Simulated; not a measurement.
# SnK2Br6, a composed functional: a self-consistent calculation at fixed positions

Program: an electronic-structure code (development build), plane waves with its own PAW datasets. The cell is a known structure type with other elements put in, then strained and with its atoms displaced. It was generated, and needn't be a real material.

## Input

Lengths are in Å, energies in eV and positions fractional. Keys for the starting density, mixing and convergence are left out.

```yaml
crystal:
  lattice:
    - [-0.018973, 5.338271, 5.352903]
    - [5.301151, 0.031, 5.30293]
    - [5.316387, 5.303534, 0.015763]
  atoms:
    - { symbol: Sn, position: [0.99719, 0.005361, 0.00037] }
    - { symbol: K, position: [0.232979, 0.245044, 0.273214] }
    - { symbol: K, position: [0.746049, 0.75995, 0.744616] }
    - { symbol: Br, position: [0.752647, 0.241607, 0.24347] }
    - { symbol: Br, position: [0.227966, 0.766239, 0.228467] }
    - { symbol: Br, position: [0.252066, 0.726137, 0.772975] }
    - { symbol: Br, position: [0.742415, 0.242162, 0.77571] }
    - { symbol: Br, position: [0.244326, 0.230551, 0.758155] }
    - { symbol: Br, position: [0.749871, 0.777854, 0.225653] }
kpoints:
  mp_grid: { grid: [2, 2, 2], shift: [0, 0, 0] }
magnetization:
  spin_polarized: false
scf:
  occupations: { method: fermi_dirac }
hamiltonian:
  pseudopotentials: { kind: paw }
  xc: { exchange: pbesol, correlation: pbesol, exx: { coeff: 0.077 } }
basis:
  ecutwfc: 420
```

## Result

The hybrid ran on the mesh above. Its free energy and density were then corrected to a 3×3×3 mesh, by adding the change that a PBEsol run showed between the two meshes.

- Free energy: -25450.9038 eV per cell, -2827.8782 eV per atom (its zero depends on the PAW datasets)
- Valence electrons: 74
- k-points at the start of the run: 8
- Spin: not polarised

Electrons near each atom are the smooth valence density's integral over a sphere (radii in Å: Sn 1.40, K 1.40, Br 1.40). The spheres may overlap, only waves up to 11 Å⁻¹ are summed, and the values aren't ionic charges.

| Atom | Electrons |
|---|---|
| Sn 1 | 12.37 |
| K 2 | 7.77 |
| K 3 | 7.77 |
| Br 4 | 6.11 |
| Br 5 | 6.16 |
| Br 6 | 6.07 |
| Br 7 | 6.10 |
| Br 8 | 6.11 |
| Br 9 | 6.12 |

Long-wave Fourier components of the smooth valence density, as its integral over the cell times exp(-iG·r), in electrons:

| h k l | d, Å | Re | Im |
|---|---|---|---|
| 1 0 0 | 6.177 | 13.2 | 0.31 |
| 1 1 1 | 6.147 | 14.4 | -0.02 |
| 0 0 1 | 6.123 | 14.4 | 0.04 |
| 0 1 0 | 6.100 | 14.5 | -0.48 |
| 1 1 0 | 5.320 | 7.89 | 0.83 |
| 0 1 1 | 5.318 | 7.67 | -0.08 |
| 1 0 1 | 5.305 | 7.87 | -0.78 |
| 2 1 1 | 3.780 | 13.4 | -0.80 |
| 1 0 -1 | 3.773 | 13.0 | 2.43 |
| 1 -1 0 | 3.757 | 13.2 | 1.80 |
| 1 1 2 | 3.755 | 13.5 | -0.37 |
| 1 2 1 | 3.749 | 13.4 | -1.78 |
| 0 1 -1 | 3.733 | 13.4 | 2.07 |
| 2 1 0 | 3.224 | 6.41 | -0.10 |

This state isn't known to be the ground state.
